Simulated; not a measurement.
# Li4Cl4O8, a composed functional: a self-consistent calculation at fixed positions

Program: an electronic-structure code (development build), plane waves with its own PAW datasets. The cell matches entry 2014617 of the Crystallography Open Database, at 1.024 times its volume per atom.

## Input

Lengths are in Å, energies in eV and positions fractional. Keys for the starting density, mixing and convergence are left out.

```yaml
crystal:
  lattice:
    - [4.760024, 0.0, 0.0]
    - [0.0, 4.760024, 0.0]
    - [0.0, 0.0, 10.380264]
  atoms:
    - { symbol: Li, position: [0.25, 0.75, 0.25] }
    - { symbol: Li, position: [0.75, 0.25, 0.75] }
    - { symbol: Li, position: [0.75, 0.25, 0.25] }
    - { symbol: Li, position: [0.25, 0.75, 0.75] }
    - { symbol: Cl, position: [0.75, 0.75, 0.0696] }
    - { symbol: Cl, position: [0.75, 0.75, 0.5696] }
    - { symbol: Cl, position: [0.25, 0.25, 0.4304] }
    - { symbol: Cl, position: [0.25, 0.25, 0.9304] }
    - { symbol: O, position: [0.5565, 0.5565, 0.1575] }
    - { symbol: O, position: [0.9435, 0.5565, 0.6575] }
    - { symbol: O, position: [0.9435, 0.9435, 0.1575] }
    - { symbol: O, position: [0.5565, 0.9435, 0.6575] }
    - { symbol: O, position: [0.0565, 0.4435, 0.3425] }
    - { symbol: O, position: [0.4435, 0.4435, 0.8425] }
    - { symbol: O, position: [0.4435, 0.0565, 0.3425] }
    - { symbol: O, position: [0.0565, 0.0565, 0.8425] }
kpoints:
  mp_grid: { grid: [4, 4, 2], shift: [0.5, 0.5, 0.0] }
magnetization:
  spin_polarized: false
scf:
  occupations: { method: fermi_dirac }
  lower_state_search: "off"
hamiltonian:
  pseudopotentials: { kind: paw }
  xc:
    exchange: { pbe: { weight: 1.0, kappa: 1.242, mu: 0.2436 } }
    correlation: { pbe: { weight: 1.0, beta: 0.0339 } }
basis:
  ecutwfc: 420
```

## Result

- Free energy: -9773.7342 eV per cell, -610.8584 eV per atom (its zero depends on the PAW datasets)
- Energy extrapolated to zero smearing: -9773.7342 eV per cell
- Valence electrons: 88
- k-points at the start of the run: 6
- Spin: not polarised

Electrons near each atom are the smooth valence density's integral over a sphere (radii in Å: Li 1.40, Cl 1.28, O 0.95). The spheres may overlap, only waves up to 11 Å⁻¹ are summed, and the values aren't ionic charges.

| Atom | Electrons |
|---|---|
| Li 1 | 3.49 |
| Li 2 | 3.49 |
| Li 3 | 3.49 |
| Li 4 | 3.49 |
| Cl 5 | 7.24 |
| Cl 6 | 7.24 |
| Cl 7 | 7.24 |
| Cl 8 | 7.24 |
| O 9 | 5.78 |
| O 10 | 5.78 |
| O 11 | 5.78 |
| O 12 | 5.78 |
| O 13 | 5.78 |
| O 14 | 5.78 |
| O 15 | 5.78 |
| O 16 | 5.78 |

Long-wave Fourier components of the smooth valence density, as its integral over the cell times exp(-iG·r), in electrons:

| h k l | d, Å | Re | Im |
|---|---|---|---|
| 0 0 2 | 5.190 | -13.2 | 0.00 |
| 0 1 2 | 3.508 | 24.2 | 0.00 |
| 0 1 -2 | 3.508 | -24.2 | 0.00 |
| 1 0 2 | 3.508 | 24.2 | 0.00 |
| 1 0 -2 | 3.508 | -24.2 | 0.00 |
| 1 1 0 | 3.366 | -11.5 | 0.00 |
| 1 -1 0 | 3.366 | 11.5 | 0.00 |
| 1 1 1 | 3.202 | 17.6 | 0.00 |
| 1 1 -1 | 3.202 | 17.6 | 0.00 |
| 1 -1 1 | 3.202 | 17.6 | 0.00 |
| 1 -1 -1 | 3.202 | 17.6 | 0.00 |
| 1 1 2 | 2.824 | -13.6 | 0.00 |
| 1 1 -2 | 2.824 | -13.6 | 0.00 |
| 1 -1 2 | 2.824 | 13.6 | 0.00 |

This state isn't known to be the ground state.
